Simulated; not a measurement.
# HSnGaCa, a composed functional: a self-consistent calculation at fixed positions

Program: an electronic-structure code (development build), plane waves with its own PAW datasets. The cell is disordered. It was generated, and needn't be a real material.

## Input

Lengths are in Å, energies in eV and positions fractional. Keys for the starting density, mixing and convergence are left out.

```yaml
crystal:
  lattice:
    - [4.355611, 0.073222, 0.307682]
    - [-0.960028, 4.321669, 0.557032]
    - [1.132904, -0.460567, 4.996419]
  atoms:
    - { symbol: H, position: [0.813101, 0.402724, 0.976071] }
    - { symbol: Sn, position: [0.721526, 0.886407, 0.02156] }
    - { symbol: Ga, position: [0.265782, 0.287658, 0.123903] }
    - { symbol: Ca, position: [0.665083, 0.440842, 0.533641] }
kpoints:
  mp_grid: { grid: [5, 4, 4], shift: [0.5, 0.0, 0.5] }
magnetization:
  spin_polarized: false
scf:
  occupations: { method: fermi_dirac }
  lower_state_search: "off"
hamiltonian:
  pseudopotentials: { kind: paw }
  xc: { exchange: { rpw86: 0.72, slater: 0.28 }, correlation: pbesol }
basis:
  ecutwfc: 420
```

## Result

- Free energy: -11623.7817 eV per cell, -2905.9454 eV per atom (its zero depends on the PAW datasets)
- Energy extrapolated to zero smearing: -11623.7559 eV per cell
- Valence electrons: 38
- k-points at the start of the run: 40
- Spin: not polarised

Electrons near each atom are the smooth valence density's integral over a sphere (radii in Å: H 0.66, Sn 1.40, Ga 1.40, Ca 1.40). The spheres may overlap, only waves up to 11 Å⁻¹ are summed, and the values aren't ionic charges.

| Atom | Electrons |
|---|---|
| H 1 | 0.58 |
| Sn 2 | 12.25 |
| Ga 3 | 11.92 |
| Ca 4 | 8.41 |

Long-wave Fourier components of the smooth valence density, as its integral over the cell times exp(-iG·r), in electrons:

| h k l | d, Å | Re | Im |
|---|---|---|---|
| 0 0 1 | 4.923 | 12.4 | -7.61 |
| 0 1 0 | 4.377 | -1.87 | -6.57 |
| 1 0 0 | 4.104 | -6.06 | 6.32 |
| 1 0 1 | 3.728 | -5.96 | -2.28 |
| 0 1 1 | 3.345 | 4.70 | 0.32 |
| 1 -1 0 | 3.334 | 14.4 | 2.62 |
| 0 1 -1 | 3.202 | 14.8 | 1.32 |
| 1 -1 1 | 3.062 | 12.3 | 6.20 |
| 1 0 -1 | 2.781 | 6.99 | -2.84 |
| 1 1 0 | 2.740 | -9.73 | 3.70 |
| 1 1 1 | 2.657 | -11.7 | 16.1 |
| 1 -1 -1 | 2.534 | 5.30 | 17.1 |
| 0 0 2 | 2.462 | 11.2 | -11.4 |
| 1 0 2 | 2.446 | -7.78 | 12.3 |

This state isn't known to be the ground state.
